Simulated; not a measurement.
# Mg2Ca2O6B2, PBE: a self-consistent calculation at fixed positions

Program: an electronic-structure code (development build), plane waves with its own PAW datasets. The cell is a known structure type with other elements put in, then strained and with its atoms displaced. It was generated, and needn't be a real material.

## Input

Lengths are in Å, energies in eV and positions fractional. Keys for the starting density, mixing and convergence are left out.

```yaml
crystal:
  lattice:
    - [4.853809, 0.06697, -0.161221]
    - [2.368121, -4.369177, -0.092642]
    - [1.076757, -0.002461, -5.405438]
  atoms:
    - { symbol: Mg, position: [0.998442, 0.994449, 0.006694] }
    - { symbol: Mg, position: [0.984066, 0.000487, 0.492589] }
    - { symbol: Ca, position: [0.336273, 0.335787, 0.767489] }
    - { symbol: Ca, position: [0.659071, 0.680027, 0.250892] }
    - { symbol: O, position: [0.808344, 0.827318, 0.785013] }
    - { symbol: O, position: [0.371029, 0.821075, 0.69599] }
    - { symbol: O, position: [0.18822, 0.166793, 0.208261] }
    - { symbol: O, position: [0.634958, 0.167733, 0.303883] }
    - { symbol: O, position: [0.821925, 0.347267, 0.75741] }
    - { symbol: O, position: [0.176145, 0.651232, 0.257462] }
    - { symbol: B, position: [0.675102, 0.65416, 0.756966] }
    - { symbol: B, position: [0.348096, 0.328928, 0.238725] }
kpoints:
  mp_grid: { grid: [4, 4, 4], shift: [0.5, 0.0, 0.0] }
magnetization:
  spin_polarized: false
scf:
  occupations: { method: gaussian, width: 0.0568 }
  lower_state_search: "off"
hamiltonian:
  pseudopotentials: { kind: paw }
  xc: pbe
total_charge: 2
basis:
  ecutwfc: 420
```

## Result

- Free energy: -11235.5020 eV per cell, -936.2918 eV per atom (its zero depends on the PAW datasets)
- Energy extrapolated to zero smearing: -11235.5020 eV per cell
- Valence electrons: 80
- k-points at the start of the run: 32
- Spin: not polarised

Electrons near each atom are the smooth valence density's integral over a sphere (radii in Å: Mg 1.40, Ca 1.40, O 0.95, B 1.15). The spheres may overlap, only waves up to 11 Å⁻¹ are summed, and the values aren't ionic charges.

| Atom | Electrons |
|---|---|
| Mg 1 | 9.72 |
| Mg 2 | 9.96 |
| Ca 3 | 8.47 |
| Ca 4 | 8.48 |
| O 5 | 5.95 |
| O 6 | 5.85 |
| O 7 | 5.89 |
| O 8 | 5.93 |
| O 9 | 5.91 |
| O 10 | 5.86 |
| B 11 | 5.52 |
| B 12 | 5.18 |

Long-wave Fourier components of the smooth valence density, as its integral over the cell times exp(-iG·r), in electrons:

| h k l | d, Å | Re | Im |
|---|---|---|---|
| 0 0 1 | 5.367 | 0.00 | -0.71 |
| 0 1 0 | 4.401 | 11.6 | 0.78 |
| 1 0 0 | 4.214 | 8.21 | 1.08 |
| 1 1 0 | 4.117 | 9.28 | 1.28 |
| 1 0 1 | 3.692 | 0.17 | -1.76 |
| 1 1 1 | 3.640 | -1.34 | -0.67 |
| 0 1 1 | 3.415 | -0.73 | -2.69 |
| 0 1 -1 | 3.392 | -0.84 | 0.74 |
| 1 0 -1 | 3.033 | 5.02 | -0.46 |
| 1 1 -1 | 2.989 | -4.32 | -0.02 |
| 0 0 2 | 2.683 | -21.2 | 1.67 |
| 1 -1 0 | 2.525 | 16.6 | 1.26 |
| 1 0 2 | 2.501 | 10.5 | 0.08 |
| 1 1 2 | 2.489 | 8.84 | 0.70 |

This state isn't known to be the ground state.
